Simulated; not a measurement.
# Cs2SbAgCl6, a composed functional: a self-consistent calculation at fixed positions

Program: an electronic-structure code (development build), plane waves with its own PAW datasets. The cell is strained, with displaced atoms. It was generated, and needn't be a real material.

## Input

Lengths are in Å, energies in eV and positions fractional. Keys for the starting density, mixing and convergence are left out.

```yaml
crystal:
  lattice:
    - [-0.01316, 5.204239, 5.187406]
    - [5.210382, -0.015227, 5.189473]
    - [5.195621, 5.191545, -0.000465]
  atoms:
    - { symbol: Cs, position: [0.269879, 0.244721, 0.247358] }
    - { symbol: Cs, position: [0.761494, 0.752403, 0.749422] }
    - { symbol: Sb, position: [0.021001, 0.995216, 0.982653] }
    - { symbol: Ag, position: [0.509801, 0.519103, 0.48725] }
    - { symbol: Cl, position: [0.709789, 0.263179, 0.250025] }
    - { symbol: Cl, position: [0.238643, 0.757382, 0.24917] }
    - { symbol: Cl, position: [0.241012, 0.728947, 0.77693] }
    - { symbol: Cl, position: [0.747753, 0.255445, 0.741564] }
    - { symbol: Cl, position: [0.255074, 0.245003, 0.751633] }
    - { symbol: Cl, position: [0.750249, 0.772993, 0.252189] }
kpoints:
  mp_grid: { grid: [3, 3, 3], shift: [0.5, 0.5, 0.0] }
magnetization:
  spin_polarized: false
scf:
  occupations: { method: fermi_dirac }
  lower_state_search: "off"
hamiltonian:
  pseudopotentials: { kind: paw }
  xc: { exchange: r2scan, correlation: pbe }
basis:
  ecutwfc: 500
```

## Result

- Free energy: -31989.8164 eV per cell, -3198.9816 eV per atom (its zero depends on the PAW datasets)
- Energy extrapolated to zero smearing: -31989.8163 eV per cell
- Valence electrons: 94
- k-points at the start of the run: 14
- Spin: not polarised

Electrons near each atom are the smooth valence density's integral over a sphere (radii in Å: Cs 1.40, Sb 1.40, Ag 1.40, Cl 1.28). The spheres may overlap, only waves up to 11 Å⁻¹ are summed, and the values aren't ionic charges.

| Atom | Electrons |
|---|---|
| Cs 1 | 6.70 |
| Cs 2 | 6.69 |
| Sb 3 | 12.89 |
| Ag 4 | 17.99 |
| Cl 5 | 6.27 |
| Cl 6 | 6.29 |
| Cl 7 | 6.30 |
| Cl 8 | 6.28 |
| Cl 9 | 6.29 |
| Cl 10 | 6.30 |

Long-wave Fourier components of the smooth valence density, as its integral over the cell times exp(-iG·r), in electrons:

| h k l | d, Å | Re | Im |
|---|---|---|---|
| 0 1 0 | 6.018 | -4.08 | 2.18 |
| 1 0 0 | 6.015 | -5.78 | -0.58 |
| 0 0 1 | 5.995 | -3.58 | -0.16 |
| 1 1 1 | 5.995 | -2.54 | 1.78 |
| 0 1 1 | 5.210 | 27.5 | 0.55 |
| 1 0 1 | 5.205 | 27.5 | 0.74 |
| 1 1 0 | 5.189 | 27.2 | -0.22 |
| 1 -1 0 | 3.692 | 23.8 | -3.23 |
| 1 2 1 | 3.677 | 23.6 | -3.27 |
| 0 1 -1 | 3.676 | 23.2 | -1.69 |
| 1 0 -1 | 3.676 | 23.5 | -7.30 |
| 2 1 1 | 3.674 | 23.0 | -2.63 |
| 1 1 2 | 3.672 | 23.7 | -1.23 |
| 0 2 1 | 3.145 | -1.75 | 3.37 |

This state isn't known to be the ground state.
